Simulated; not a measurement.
# ZrGe2Pt2, a composed functional: a self-consistent calculation at fixed positions

Program: an electronic-structure code (development build), plane waves with its own PAW datasets. The cell is a known structure type with other elements put in, then strained and with its atoms displaced. It was generated, and needn't be a real material.

## Input

Lengths are in Å, energies in eV and positions fractional. Keys for the starting density, mixing and convergence are left out.

```yaml
crystal:
  lattice:
    - [-0.013749, 3.899671, 0.042858]
    - [3.873015, -0.013749, 0.00218]
    - [1.926819, 1.887645, -4.996791]
  atoms:
    - { symbol: Zr, position: [0.970672, 0.005885, 0.008854] }
    - { symbol: Ge, position: [0.378668, 0.340821, 0.261529] }
    - { symbol: Ge, position: [0.60306, 0.632131, 0.738545] }
    - { symbol: Pt, position: [0.754992, 0.278266, 0.481126] }
    - { symbol: Pt, position: [0.245351, 0.759888, 0.504189] }
kpoints:
  mp_grid: { grid: [3, 3, 2], shift: [0, 0, 0] }
magnetization:
  spin_polarized: false
scf:
  occupations: { method: fermi_dirac }
hamiltonian:
  pseudopotentials: { kind: paw }
  xc: { preset: r2scan0, exx: 0.264 }
basis:
  ecutwfc: 500
```

## Result

The hybrid ran on the mesh above. Its free energy and density were then corrected to a 5×5×4 mesh, by adding the change that an r2SCAN run showed between the two meshes.

- Free energy: -37864.8329 eV per cell, -7572.9666 eV per atom (its zero depends on the PAW datasets)
- Valence electrons: 76
- k-points at the start of the run: 10
- Spin: not polarised

Electrons near each atom are the smooth valence density's integral over a sphere (radii in Å: Zr 1.40, Ge 1.40, Pt 1.40). The spheres may overlap, only waves up to 11 Å⁻¹ are summed, and the values aren't ionic charges.

| Atom | Electrons |
|---|---|
| Zr 1 | 9.88 |
| Ge 2 | 14.33 |
| Ge 3 | 14.09 |
| Pt 4 | 17.85 |
| Pt 5 | 17.89 |

Long-wave Fourier components of the smooth valence density, as its integral over the cell times exp(-iG·r), in electrons:

| h k l | d, Å | Re | Im |
|---|---|---|---|
| 0 0 1 | 5.018 | -22.4 | -1.88 |
| 1 0 0 | 3.662 | -8.51 | 0.40 |
| 0 1 0 | 3.615 | -7.32 | -1.19 |
| 0 1 1 | 3.612 | -9.20 | -1.99 |
| 1 0 1 | 3.608 | -4.49 | 0.24 |
| 1 -1 0 | 2.757 | 3.04 | -1.76 |
| 1 1 1 | 2.738 | 3.30 | 4.62 |
| 1 0 -1 | 2.567 | 15.0 | 1.95 |
| 0 1 -1 | 2.533 | 21.5 | 0.94 |
| 0 1 2 | 2.530 | 18.7 | 0.31 |
| 1 0 2 | 2.512 | 17.1 | 0.96 |
| 0 0 2 | 2.509 | 5.14 | 1.14 |
| 1 -1 -1 | 2.432 | 23.8 | 2.40 |
| 1 1 0 | 2.420 | 20.4 | -1.58 |

This state isn't known to be the ground state.
